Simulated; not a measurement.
# Mn2Pb2O6, r2SCAN: a self-consistent calculation at fixed positions

Program: an electronic-structure code (development build), plane waves with its own PAW datasets. The cell is a known structure type with other elements put in, at an estimated volume. It was generated, and needn't be a real material.

## Input

Lengths are in Å, energies in eV and positions fractional. Keys for the starting density, mixing and convergence are left out.

```yaml
crystal:
  lattice:
    - [0.0, -3.10745, 4.533566]
    - [2.565526, -1.753369, -4.533566]
    - [3.322049, 1.753369, 4.533566]
  atoms:
    - { symbol: Mn, position: [0.6383, 0.3617, 0.0851] }
    - { symbol: Mn, position: [0.3617, 0.6383, 0.9149] }
    - { symbol: Pb, position: [0.8488, 0.1512, 0.4536] }
    - { symbol: Pb, position: [0.1512, 0.8488, 0.5464] }
    - { symbol: O, position: [0.04, 0.557, 0.744] }
    - { symbol: O, position: [0.443, 0.227, 0.744] }
    - { symbol: O, position: [0.773, 0.96, 0.744] }
    - { symbol: O, position: [0.96, 0.443, 0.256] }
    - { symbol: O, position: [0.557, 0.773, 0.256] }
    - { symbol: O, position: [0.227, 0.04, 0.256] }
kpoints:
  mp_grid: { grid: [4, 4, 4], shift: [0.0, 0.0, 0.5] }
magnetization:
  spin_polarized: false
scf:
  occupations: { method: gaussian, width: 0.0895 }
  lower_state_search: "off"
hamiltonian:
  pseudopotentials: { kind: paw }
  xc: r2scan
basis:
  ecutwfc: 500
```

## Result

- Free energy: -35050.9986 eV per cell, -3505.0999 eV per atom (its zero depends on the PAW datasets)
- Energy extrapolated to zero smearing: -35050.9584 eV per cell
- Valence electrons: 94
- k-points at the start of the run: 12
- Spin: not polarised

Electrons near each atom are the smooth valence density's integral over a sphere (radii in Å: Mn 1.40, Pb 1.40, O 0.95). The spheres may overlap, only waves up to 11 Å⁻¹ are summed, and the values aren't ionic charges.

| Atom | Electrons |
|---|---|
| Mn 1 | 13.99 |
| Mn 2 | 13.99 |
| Pb 3 | 12.34 |
| Pb 4 | 12.34 |
| O 5 | 5.68 |
| O 6 | 5.68 |
| O 7 | 5.68 |
| O 8 | 5.68 |
| O 9 | 5.68 |
| O 10 | 5.68 |

Long-wave Fourier components of the smooth valence density, as the integral over the cell of the density times exp(-iG·r), in electrons:

| h k l | d, Å | Re | Im |
|---|---|---|---|
| 0 0 1 | 4.959 | 0.39 | 0.00 |
| 0 1 0 | 4.534 | -2.36 | 0.00 |
| 1 0 0 | 4.534 | -2.36 | 0.00 |
| 1 -1 1 | 4.534 | -2.36 | 0.00 |
| 1 -1 0 | 4.009 | -14.1 | 0.00 |
| 0 1 -1 | 4.009 | -14.1 | 0.00 |
| 1 0 1 | 4.009 | -14.1 | 0.00 |
| 0 1 1 | 2.931 | -27.3 | 0.00 |
| 1 0 -1 | 2.931 | -27.3 | 0.00 |
| 1 -1 2 | 2.931 | -27.3 | 0.00 |
| 1 1 0 | 2.748 | 21.2 | 0.00 |
| 1 -2 1 | 2.748 | 21.2 | 0.00 |
| 2 -1 1 | 2.748 | 21.2 | 0.00 |
| 1 -1 -1 | 2.523 | 5.99 | 0.00 |

This state isn't known to be the ground state. Spin polarisation was switched off, and a magnetic state may lie much lower.
